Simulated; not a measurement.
# LuP, PBE0 with spin-orbit coupling: a self-consistent calculation at fixed positions

Program: an electronic-structure code (development build), plane waves with its own PAW datasets. The cell is a known structure type with other elements put in, then strained and with its atoms displaced. It was generated, and needn't be a real material.

## Input

Lengths are in Å, energies in eV and positions fractional. Keys for the starting density, mixing and convergence are left out.

```yaml
crystal:
  lattice:
    - [-0.002249, 2.884423, 2.883372]
    - [2.882243, -0.002315, 2.883438]
    - [2.887003, 2.889249, -0.007075]
  atoms:
    - { symbol: Lu, position: [0.054913, 0.996449, 0.031877] }
    - { symbol: P, position: [0.528859, 0.534613, 0.46472] }
kpoints:
  mp_grid: { grid: [3, 3, 3], shift: [0, 0, 0] }
magnetization:
  noncollinear: true
  spin_orbit: true
scf:
  occupations: { method: fermi_dirac }
hamiltonian:
  pseudopotentials: { kind: paw_fr }
  xc: pbe0
basis:
  ecutwfc: 420
```

## Result

The hybrid ran on the mesh above. Its free energy and density were then corrected to a 5×5×5 mesh, by adding the change that a PBE run showed between the two meshes.

- Free energy: -15490.7491 eV per cell, -7745.3745 eV per atom (its zero depends on the PAW datasets)
- Valence electrons: 30
- k-points at the start of the run: 14
- Spin: spinor wavefunctions, with every site's spin moment under 0.01 μB

Electrons near each atom are the smooth valence density's integral over a sphere (radii in Å: Lu 1.40, P 1.39). The spheres may overlap, only waves up to 11 Å⁻¹ are summed, and the values aren't ionic charges.

| Atom | Electrons |
|---|---|
| Lu 1 | 22.71 |
| P 2 | 4.62 |

Long-wave Fourier components of the smooth valence density, as its integral over the cell times exp(-iG·r), in electrons:

| h k l | d, Å | Re | Im |
|---|---|---|---|
| 0 0 1 | 3.340 | 15.5 | -4.16 |
| 0 1 0 | 3.333 | 15.9 | 0.93 |
| 1 0 0 | 3.333 | 14.8 | -5.73 |
| 1 1 1 | 3.329 | 13.4 | -8.67 |
| 1 0 1 | 2.888 | 16.0 | -8.57 |
| 1 1 0 | 2.887 | 17.5 | -5.97 |
| 0 1 1 | 2.886 | 18.2 | -2.95 |
| 0 1 -1 | 2.044 | 12.8 | 2.68 |
| 1 0 -1 | 2.043 | 13.0 | -1.99 |
| 1 1 2 | 2.042 | 9.95 | -8.47 |
| 1 -1 0 | 2.040 | 12.3 | -4.59 |
| 2 1 1 | 2.039 | 8.59 | -9.88 |
| 1 2 1 | 2.038 | 11.5 | -6.28 |
| 1 1 -1 | 1.743 | 10.8 | -1.33 |

This state isn't known to be the ground state.
